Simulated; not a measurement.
# CoBr3Cs, r2SCAN +U: a self-consistent calculation at fixed positions

Program: an electronic-structure code (development build), plane waves with its own PAW datasets. The cell is a known structure type with other elements put in, at an estimated volume. It was generated, and needn't be a real material.

## Input

Lengths are in Å, energies in eV and positions fractional. Keys for the starting density, mixing and convergence are left out.

```yaml
crystal:
  lattice:
    - [5.27637324, 0.0, 0.0]
    - [0.0, 5.27637324, 0.0]
    - [0.0, 0.0, 5.27637324]
  atoms:
    - { symbol: Co, position: [0.0, 0.0, 0.0], spin: 3.0 }
    - { symbol: Br, position: [0.5, 0.0, 0.0] }
    - { symbol: Br, position: [0.0, 0.5, 0.0] }
    - { symbol: Br, position: [0.0, 0.0, 0.5] }
    - { symbol: Cs, position: [0.5, 0.5, 0.5] }
kpoints:
  mp_grid: { grid: [4, 4, 4], shift: [0.5, 0.5, 0.5] }
magnetization:
  spin_polarized: true
scf:
  occupations: { method: fermi_dirac, width: 0.0421 }
hamiltonian:
  pseudopotentials: { kind: paw }
  xc: r2scan
  hubbard:
    projectors: all-electron-ortho-atomic
    sites: [{ species: Co, l: d, u_eff: 2.32 }]
basis:
  ecutwfc: 500
```

## Result

- Free energy: -19201.4972 eV per cell, -3840.2994 eV per atom (its zero depends on the PAW datasets)
- Energy extrapolated to zero smearing: -19201.4972 eV per cell
- Valence electrons: 47
- k-points at the start of the run: 32 (the crystal's symmetry wasn't imposed)
- Spin: collinear
- Total spin moment of the cell: about 3.0 μB

Electrons near each atom are the smooth valence density's integral over a sphere (radii in Å: Co 1.39, Br 1.40, Cs 1.40). The spheres may overlap, only waves up to 11 Å⁻¹ are summed, and the values aren't ionic charges. The spin moments are the program's own, from other spheres that don't overlap.

| Atom | Electrons | Spin moment, μB |
|---|---|---|
| Co 1 | 15.80 | 2.73 |
| Br 2 | 6.17 | 0.05 |
| Br 3 | 6.17 | 0.05 |
| Br 4 | 6.17 | 0.05 |
| Cs 5 | 6.65 | 0.00 |

Eigenvalues of the Hubbard occupation matrices (spin up; spin down):

- Co 1 3d: 1.00 1.00 1.00 1.00 1.00; 0.04 0.12 0.12 1.00 1.00

Long-wave Fourier components of the smooth valence density, as the integral over the cell of the density times exp(-iG·r), in electrons:

| h k l | d, Å | Re | Im |
|---|---|---|---|
| 0 0 1 | 5.276 | 14.2 | 0.00 |
| 0 1 0 | 5.276 | 14.2 | 0.00 |
| 1 0 0 | 5.276 | 14.2 | 0.00 |
| 0 1 1 | 3.731 | 13.8 | 0.00 |
| 0 1 -1 | 3.731 | 13.7 | 0.00 |
| 1 0 1 | 3.731 | 13.8 | 0.00 |
| 1 0 -1 | 3.731 | 13.7 | 0.00 |
| 1 1 0 | 3.731 | 13.8 | 0.00 |
| 1 -1 0 | 3.731 | 13.7 | 0.00 |
| 1 1 1 | 3.046 | 0.48 | 0.00 |
| 1 1 -1 | 3.046 | 0.48 | 0.00 |
| 1 -1 1 | 3.046 | 0.48 | 0.00 |
| 1 -1 -1 | 3.046 | 0.48 | 0.00 |
| 0 0 2 | 2.638 | 20.3 | 0.00 |

This state isn't known to be the ground state.
